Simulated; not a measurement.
# HCu2S4, r2SCAN: a self-consistent calculation at fixed positions

Program: an electronic-structure code (development build), plane waves with its own PAW datasets. The cell is a known structure type with other elements put in, then strained and with its atoms displaced. It was generated, and needn't be a real material.

## Input

Lengths are in Å, energies in eV and positions fractional. Keys for the starting density, mixing and convergence are left out.

```yaml
crystal:
  lattice:
    - [0.003808, 5.240127, 0.001927]
    - [5.256198, 0.003808, -0.002124]
    - [2.631967, 2.620186, -4.859199]
  atoms:
    - { symbol: H, position: [0.008863, 0.012703, 0.969324] }
    - { symbol: Cu, position: [0.031417, 0.487626, 0.984284] }
    - { symbol: Cu, position: [0.51954, 0.972746, 0.009903] }
    - { symbol: S, position: [0.336279, 0.33046, 0.778261] }
    - { symbol: S, position: [0.642688, 0.099072, 0.22009] }
    - { symbol: S, position: [0.904621, 0.861449, 0.782825] }
    - { symbol: S, position: [0.131523, 0.642589, 0.227134] }
kpoints:
  mp_grid: { grid: [4, 4, 4], shift: [0.0, 0.5, 0.5] }
magnetization:
  spin_polarized: false
scf:
  occupations: { method: fermi_dirac, width: 0.1282 }
  lower_state_search: "off"
hamiltonian:
  pseudopotentials: { kind: paw }
  xc: r2scan
basis:
  ecutwfc: 500
```

## Result

- Free energy: -16898.3884 eV per cell, -2414.0555 eV per atom (its zero depends on the PAW datasets)
- Energy extrapolated to zero smearing: -16898.2254 eV per cell
- Valence electrons: 63
- k-points at the start of the run: 32
- Spin: not polarised

Electrons near each atom are the smooth valence density's integral over a sphere (radii in Å: H 0.66, Cu 1.40, S 1.32). The spheres may overlap, only waves up to 11 Å⁻¹ are summed, and the values aren't ionic charges.

| Atom | Electrons |
|---|---|
| H 1 | 0.49 |
| Cu 2 | 19.30 |
| Cu 3 | 19.32 |
| S 4 | 5.38 |
| S 5 | 5.38 |
| S 6 | 5.36 |
| S 7 | 5.24 |

Long-wave Fourier components of the smooth valence density, as its integral over the cell times exp(-iG·r), in electrons:

| h k l | d, Å | Re | Im |
|---|---|---|---|
| 0 0 1 | 4.859 | 37.5 | 0.68 |
| 0 1 1 | 4.625 | 2.67 | -1.12 |
| 0 1 0 | 4.622 | 2.00 | 1.86 |
| 1 0 0 | 4.614 | 2.06 | -2.32 |
| 1 0 1 | 4.611 | 2.56 | 2.57 |
| 1 1 1 | 3.714 | -30.4 | 1.28 |
| 1 -1 0 | 3.708 | -29.3 | 8.49 |
| 1 1 2 | 2.951 | -27.6 | -9.20 |
| 1 1 0 | 2.950 | -28.8 | 10.5 |
| 1 -1 -1 | 2.950 | -27.9 | -1.12 |
| 1 -1 1 | 2.946 | -25.7 | 17.1 |
| 0 1 2 | 2.759 | 0.32 | -3.30 |
| 0 1 -1 | 2.757 | -0.37 | 3.48 |
| 1 0 -1 | 2.756 | -0.73 | -3.94 |

This state isn't known to be the ground state.
